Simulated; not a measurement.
# SnTl2Cl6, a composed functional: a self-consistent calculation at fixed positions

Program: an electronic-structure code (development build), plane waves with its own PAW datasets. The cell is a slab in vacuum. It was generated, and needn't be a real material.

## Input

Lengths are in Å, energies in eV and positions fractional. Keys for the starting density, mixing and convergence are left out.

```yaml
crystal:
  lattice:
    - [7.257027, 0.0, 0.0]
    - [3.795687, -6.241334, 0.0]
    - [0.0, 0.0, 20.2159474]
  atoms:
    - { symbol: Sn, position: [0.177059, 0.182718, 0.49274446] }
    - { symbol: Tl, position: [0.507423, 0.457786, 0.56794942] }
    - { symbol: Tl, position: [0.851157, 0.84748, 0.42046014] }
    - { symbol: Cl, position: [0.329682, 0.332867, 0.43857898] }
    - { symbol: Cl, position: [0.452109, 0.078814, 0.55628725] }
    - { symbol: Cl, position: [0.021308, 0.018031, 0.5741841] }
    - { symbol: Cl, position: [0.785663, 0.366579, 0.42829407] }
    - { symbol: Cl, position: [0.957159, 0.519084, 0.57953986] }
    - { symbol: Cl, position: [0.332966, 0.865808, 0.42894419] }
kpoints:
  mp_grid: { grid: [3, 3, 1], shift: [0.5, 0.5, 0.0] }
magnetization:
  spin_polarized: false
scf:
  occupations: { method: fermi_dirac }
  lower_state_search: "off"
hamiltonian:
  pseudopotentials: { kind: paw }
  xc: { exchange: r2scan, correlation: pbe }
efield:
  axis: 3
  dipole_correction: true
basis:
  ecutwfc: 500
```

## Result

- Free energy: -35462.3286 eV per cell, -3940.2587 eV per atom (its zero depends on the PAW datasets)
- Energy extrapolated to zero smearing: -35462.3286 eV per cell
- Valence electrons: 82
- k-points at the start of the run: 5
- Spin: not polarised

Electrons near each atom are the smooth valence density's integral over a sphere (radii in Å: Sn 1.40, Tl 1.40, Cl 1.28). The spheres may overlap, only waves up to 11 Å⁻¹ are summed, and the values aren't ionic charges.

| Atom | Electrons |
|---|---|
| Sn 1 | 12.42 |
| Tl 2 | 11.09 |
| Tl 3 | 11.05 |
| Cl 4 | 6.37 |
| Cl 5 | 6.43 |
| Cl 6 | 6.19 |
| Cl 7 | 6.17 |
| Cl 8 | 6.17 |
| Cl 9 | 6.27 |

Long-wave Fourier components of the smooth valence density, as its integral over the cell times exp(-iG·r), in electrons:

| h k l | d, Å | Re | Im |
|---|---|---|---|
| 0 0 1 | 20.216 | -74.1 | -1.16 |
| 0 0 2 | 10.108 | 53.0 | 1.90 |
| 0 0 3 | 6.739 | -25.6 | -2.01 |
| 1 1 0 | 6.346 | -4.18 | -3.47 |
| 0 1 0 | 6.241 | 2.81 | -12.8 |
| 1 0 0 | 6.200 | 2.50 | -6.96 |
| 1 1 1 | 6.055 | 5.91 | 6.73 |
| 1 1 -1 | 6.055 | 3.00 | 1.13 |
| 0 1 1 | 5.964 | 0.80 | 8.26 |
| 0 1 -1 | 5.964 | -6.69 | 17.5 |
| 1 0 1 | 5.928 | -0.02 | 5.30 |
| 1 0 -1 | 5.928 | -3.96 | 9.93 |
| 1 1 2 | 5.375 | -7.48 | -10.1 |
| 1 1 -2 | 5.375 | -2.93 | -0.18 |

This state isn't known to be the ground state.
